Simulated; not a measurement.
# RhTlS2, r2SCAN: a self-consistent calculation at fixed positions

Program: an electronic-structure code (development build), plane waves with its own PAW datasets. The cell is a known structure type with other elements put in, at an estimated volume. It was generated, and needn't be a real material.

## Input

Lengths are in Å, energies in eV and positions fractional. Keys for the starting density, mixing and convergence are left out.

```yaml
crystal:
  lattice:
    - [0.0, -1.89067845, 3.13873714]
    - [0.90505261, -1.65999011, -3.13873714]
    - [7.41743759, 0.0, 0.0]
  atoms:
    - { symbol: Rh, position: [0.5, 0.0, 0.5] }
    - { symbol: Tl, position: [0.0, 0.0, 0.0] }
    - { symbol: S, position: [0.77, 0.54, 0.69] }
    - { symbol: S, position: [0.23, 0.46, 0.31] }
kpoints:
  mp_grid: { grid: [6, 6, 3], shift: [0.0, 0.5, 0.5] }
magnetization:
  spin_polarized: false
scf:
  occupations: { method: fermi_dirac }
  lower_state_search: "off"
hamiltonian:
  pseudopotentials: { kind: paw }
  xc: r2scan
basis:
  ecutwfc: 500
```

## Result

- Free energy: -19687.2320 eV per cell, -4921.8080 eV per atom (its zero depends on the PAW datasets)
- Energy extrapolated to zero smearing: -19687.2190 eV per cell
- Valence electrons: 42
- k-points at the start of the run: 33
- Spin: not polarised

Electrons near each atom are the smooth valence density's integral over a sphere (radii in Å: Rh 1.40, Tl 1.40, S 1.32). The spheres may overlap, only waves up to 11 Å⁻¹ are summed, and the values aren't ionic charges.

| Atom | Electrons |
|---|---|
| Rh 1 | 16.12 |
| Tl 2 | 11.20 |
| S 3 | 5.30 |
| S 4 | 5.30 |

Long-wave Fourier components of the smooth valence density, as its integral over the cell times exp(-iG·r), in electrons:

| h k l | d, Å | Re | Im |
|---|---|---|---|
| 0 0 1 | 7.109 | -8.01 | 0.00 |
| 0 0 2 | 3.555 | 15.2 | 0.00 |
| 1 0 0 | 3.139 | -3.11 | 0.00 |
| 1 -1 0 | 3.139 | -3.11 | 0.00 |
| 0 1 1 | 3.139 | -3.11 | 0.00 |
| 1 0 1 | 3.042 | 12.6 | 0.00 |
| 1 -1 -1 | 3.042 | 12.6 | 0.00 |
| 0 1 0 | 3.042 | 12.7 | 0.00 |
| 0 1 2 | 2.727 | 19.8 | 0.00 |
| 1 -1 1 | 2.727 | 19.8 | 0.00 |
| 1 0 -1 | 2.727 | 19.8 | 0.00 |
| 1 0 2 | 2.546 | -1.31 | 0.00 |
| 1 -1 -2 | 2.546 | -1.31 | 0.00 |
| 0 1 -1 | 2.546 | -1.31 | 0.00 |

This state isn't known to be the ground state.
